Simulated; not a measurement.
# Co2B2Y, r2SCAN: a self-consistent calculation at fixed positions

Program: an electronic-structure code (development build), plane waves with its own PAW datasets. The cell is strained, with displaced atoms. It was generated, and needn't be a real material.

## Input

Lengths are in Å, energies in eV and positions fractional. Keys for the starting density, mixing and convergence are left out.

```yaml
crystal:
  lattice:
    - [-0.038634, 3.616701, -0.074356]
    - [3.739837, -0.038634, -0.014829]
    - [1.870016, 1.886387, -4.817904]
  atoms:
    - { symbol: Co, position: [0.729448, 0.279722, 0.464752] }
    - { symbol: Co, position: [0.242447, 0.722108, 0.514354] }
    - { symbol: B, position: [0.361322, 0.399655, 0.239315] }
    - { symbol: B, position: [0.603322, 0.651712, 0.737415] }
    - { symbol: "Y", position: [0.98485, 0.00098, 0.993658] }
kpoints:
  mp_grid: { grid: [5, 5, 4], shift: [0.5, 0.5, 0.5] }
magnetization:
  spin_polarized: false
scf:
  occupations: { method: cold, width: 0.0308 }
  lower_state_search: "off"
hamiltonian:
  pseudopotentials: { kind: paw }
  xc: r2scan
basis:
  ecutwfc: 500
```

## Result

- Free energy: -14437.1621 eV per cell, -2887.4324 eV per atom (its zero depends on the PAW datasets)
- Energy extrapolated to zero smearing: -14437.1622 eV per cell
- Valence electrons: 51
- k-points at the start of the run: 50
- Spin: not polarised

Electrons near each atom are the smooth valence density's integral over a sphere (radii in Å: Co 1.39, B 1.15, Y 1.40). The spheres may overlap, only waves up to 11 Å⁻¹ are summed, and the values aren't ionic charges.

| Atom | Electrons |
|---|---|
| Co 1 | 17.05 |
| Co 2 | 17.06 |
| B 3 | 2.71 |
| B 4 | 2.71 |
| Y 5 | 8.88 |

Long-wave Fourier components of the smooth valence density, as its integral over the cell times exp(-iG·r), in electrons:

| h k l | d, Å | Re | Im |
|---|---|---|---|
| 0 0 1 | 4.770 | -21.7 | -1.64 |
| 0 1 1 | 3.492 | 4.42 | 0.47 |
| 0 1 0 | 3.471 | -1.13 | 0.38 |
| 1 0 1 | 3.426 | 9.03 | 1.22 |
| 1 0 0 | 3.334 | 2.51 | 0.20 |
| 1 -1 0 | 2.627 | -16.3 | -1.09 |
| 1 1 1 | 2.571 | -16.5 | -2.83 |
| 1 0 2 | 2.438 | -2.34 | -0.65 |
| 0 1 2 | 2.433 | 8.11 | 0.64 |
| 0 1 -1 | 2.412 | 12.4 | -0.99 |
| 0 0 2 | 2.385 | 22.7 | 2.77 |
| 1 0 -1 | 2.340 | 2.33 | 0.19 |
| 1 -1 1 | 2.324 | 23.3 | 3.67 |
| 1 1 2 | 2.297 | 24.0 | 5.06 |

This state isn't known to be the ground state.
